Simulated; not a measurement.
# U2Mn4, r2SCAN: a self-consistent calculation at fixed positions

Program: an electronic-structure code (development build), plane waves with its own PAW datasets. The cell matches entry 1522356 of the Crystallography Open Database, at 1.036 times its volume per atom.

## Input

Lengths are in Å, energies in eV and positions fractional. Keys for the starting density, mixing and convergence are left out.

```yaml
crystal:
  lattice:
    - [-2.43664159, 2.6549442, 3.63348627]
    - [2.43664159, -2.6549442, 3.63348627]
    - [2.43664159, 2.6549442, -3.63348627]
  atoms:
    - { symbol: U, position: [0.3845, 0.1345, 0.25] }
    - { symbol: U, position: [0.6155, 0.8655, 0.75] }
    - { symbol: Mn, position: [0.0, 0.0, 0.5] }
    - { symbol: Mn, position: [0.0, 0.5, 0.0] }
    - { symbol: Mn, position: [0.5, 0.5, 0.0] }
    - { symbol: Mn, position: [0.0, 0.5, 0.5] }
kpoints:
  mp_grid: { grid: [4, 5, 5], shift: [0.5, 0.5, 0.0] }
magnetization:
  spin_polarized: false
scf:
  occupations: { method: fermi_dirac }
  lower_state_search: standard
hamiltonian:
  pseudopotentials: { kind: paw }
  xc: r2scan
basis:
  ecutwfc: 500
```

## Result

- Free energy: -43811.6319 eV per cell, -7301.9387 eV per atom (its zero depends on the PAW datasets)
- Energy extrapolated to zero smearing: -43811.4253 eV per cell
- Valence electrons: 88
- k-points at the start of the run: 50
- Spin: not polarised

Electrons near each atom are the smooth valence density's integral over a sphere (radii in Å: U 1.40, Mn 1.40). The spheres may overlap, only waves up to 11 Å⁻¹ are summed, and the values aren't ionic charges.

| Atom | Electrons |
|---|---|
| U 1 | 11.11 |
| U 2 | 11.11 |
| Mn 3 | 14.88 |
| Mn 4 | 14.88 |
| Mn 5 | 14.87 |
| Mn 6 | 14.87 |

Long-wave Fourier components of the smooth valence density, as the integral over the cell of the density times exp(-iG·r), in electrons:

| h k l | d, Å | Re | Im |
|---|---|---|---|
| 0 1 -1 | 4.287 | -11.9 | 0.00 |
| 1 0 0 | 4.287 | 11.9 | 0.00 |
| 0 1 0 | 4.047 | -13.5 | 0.00 |
| 1 0 -1 | 4.047 | -13.5 | 0.00 |
| 1 1 -1 | 3.634 | -1.77 | 0.00 |
| 1 -1 1 | 2.655 | -8.48 | 0.00 |
| 0 2 -1 | 2.554 | 7.65 | 0.00 |
| 1 1 0 | 2.554 | -7.66 | 0.00 |
| 1 1 -2 | 2.554 | 7.66 | 0.00 |
| 2 0 -1 | 2.554 | -7.65 | 0.00 |
| 1 -1 -1 | 2.437 | 6.78 | 0.00 |
| 0 1 -2 | 2.220 | -20.1 | 0.00 |
| 1 0 1 | 2.220 | -20.1 | 0.00 |
| 1 -2 1 | 2.220 | -20.1 | 0.00 |

This state isn't known to be the ground state. Spin polarisation was switched off, and a magnetic state may lie much lower.
